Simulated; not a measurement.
# SrBr4, PBE: a self-consistent calculation at fixed positions

Program: an electronic-structure code (development build), plane waves with its own PAW datasets. The system is an isolated atom, molecule or cluster in a periodic box.

## Input

Lengths are in Å, energies in eV and positions fractional. Keys for the starting density, mixing and convergence are left out.

```yaml
crystal:
  lattice:
    - [15.294547, 0.0, 0.0]
    - [0.0, 12.36346, 0.0]
    - [0.0, 0.0, 15.185798]
  atoms:
    - { symbol: Sr, position: [0.498275883, 0.505423646, 0.501733585] }
    - { symbol: Br, position: [0.449796427, 0.598016751, 0.327273142] }
    - { symbol: Br, position: [0.324946134, 0.559914483, 0.576260161] }
    - { symbol: Br, position: [0.547248029, 0.401983249, 0.672726858] }
    - { symbol: Br, position: [0.675053866, 0.436566759, 0.422364405] }
kpoints:
  mp_grid: { grid: [1, 1, 1], shift: [0.0, 0.0, 0.0] }
magnetization:
  spin_polarized: false
scf:
  occupations: { method: fermi_dirac, width: 0.0595 }
  lower_state_search: "off"
hamiltonian:
  pseudopotentials: { kind: paw }
  xc: pbe
basis:
  ecutwfc: 420
```

## Result

- Free energy: -14679.9491 eV per cell, -2935.9898 eV per atom (its zero depends on the PAW datasets)
- Energy extrapolated to zero smearing: -14679.8273 eV per cell
- Valence electrons: 38
- k-points at the start of the run: 1
- Spin: not polarised

Electrons near each atom are the smooth valence density's integral over a sphere (radii in Å: Sr 1.40, Br 1.40). The spheres may overlap, only waves up to 11 Å⁻¹ are summed, and the values aren't ionic charges.

| Atom | Electrons |
|---|---|
| Sr 1 | 7.97 |
| Br 2 | 5.90 |
| Br 3 | 5.90 |
| Br 4 | 5.90 |
| Br 5 | 5.88 |

Long-wave Fourier components of the smooth valence density, as its integral over the cell times exp(-iG·r), in electrons:

| h k l | d, Å | Re | Im |
|---|---|---|---|
| 1 0 0 | 15.294 | -28.5 | -0.23 |
| 0 0 1 | 15.186 | -27.7 | 0.04 |
| 0 1 0 | 12.364 | -32.5 | 0.16 |
| 1 0 1 | 10.776 | 22.0 | 0.08 |
| 1 0 -1 | 10.776 | 18.0 | 0.29 |
| 1 1 0 | 9.615 | 31.0 | 0.04 |
| 1 -1 0 | 9.615 | 17.6 | 0.45 |
| 0 1 1 | 9.588 | 28.7 | -0.25 |
| 0 1 -1 | 9.588 | 19.9 | -0.10 |
| 1 1 1 | 8.123 | -29.7 | 0.00 |
| 1 1 -1 | 8.123 | -15.2 | 0.03 |
| 1 -1 1 | 8.123 | -9.70 | -0.19 |
| 1 -1 -1 | 8.123 | -15.8 | -0.66 |
| 2 0 0 | 7.647 | 11.0 | 0.38 |

This state isn't known to be the ground state.
